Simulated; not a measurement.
# C4, PBEsol: a self-consistent calculation at fixed positions

Program: an electronic-structure code (development build), plane waves with its own PAW datasets. The cell is a known structure type with other elements put in, at an estimated volume. It was generated, and needn't be a real material.

## Input

Lengths are in Å, energies in eV and positions fractional. Keys for the starting density, mixing and convergence are left out.

```yaml
crystal:
  lattice:
    - [2.473634, 0.0, 0.0]
    - [1.236817, -3.9099, 0.0]
    - [0.0, 0.0, -3.266429]
  atoms:
    - { symbol: C, position: [0.10162, 0.79676, 0.91932] }
    - { symbol: C, position: [0.39838, 0.20324, 0.41932] }
    - { symbol: C, position: [0.89838, 0.20324, 0.08068] }
    - { symbol: C, position: [0.60162, 0.79676, 0.58068] }
kpoints:
  mp_grid: { grid: [7, 5, 6], shift: [0.5, 0.5, 0.5] }
magnetization:
  spin_polarized: false
scf:
  occupations: { method: methfessel_paxton, width: 0.0177 }
  lower_state_search: "off"
hamiltonian:
  pseudopotentials: { kind: paw }
  xc: pbesol
basis:
  ecutwfc: 420
```

## Result

- Free energy: -976.4256 eV per cell, -244.1064 eV per atom (its zero depends on the PAW datasets)
- Energy extrapolated to zero smearing: -976.4256 eV per cell
- Valence electrons: 16
- k-points at the start of the run: 54
- Spin: not polarised

Electrons near each atom are the smooth valence density's integral over a sphere (radii in Å: C 1.06). The spheres may overlap, only waves up to 11 Å⁻¹ are summed, and the values aren't ionic charges.

| Atom | Electrons |
|---|---|
| C 1 | 3.80 |
| C 2 | 3.80 |
| C 3 | 3.80 |
| C 4 | 3.80 |

Long-wave Fourier components of the smooth valence density, as its integral over the cell times exp(-iG·r), in electrons:

| h k l | d, Å | Re | Im |
|---|---|---|---|
| 0 1 0 | 3.910 | 3.23 | 0.00 |
| 0 1 1 | 2.507 | -3.25 | 0.00 |
| 0 1 -1 | 2.507 | 3.25 | 0.00 |
| 0 2 0 | 1.955 | -3.57 | 0.00 |
| 1 0 1 | 1.912 | 2.85 | 0.00 |
| 1 0 -1 | 1.912 | 2.85 | 0.00 |
| 1 1 1 | 1.912 | 2.85 | 0.00 |
| 1 1 -1 | 1.912 | 2.85 | 0.00 |
| 0 2 1 | 1.677 | -0.78 | 0.00 |
| 0 2 -1 | 1.677 | 0.78 | 0.00 |
| 0 0 2 | 1.633 | 1.15 | 0.00 |
| 1 2 1 | 1.573 | -0.44 | 0.00 |
| 1 2 -1 | 1.573 | -0.44 | 0.00 |
| 1 -1 1 | 1.573 | -0.44 | 0.00 |

This state isn't known to be the ground state.
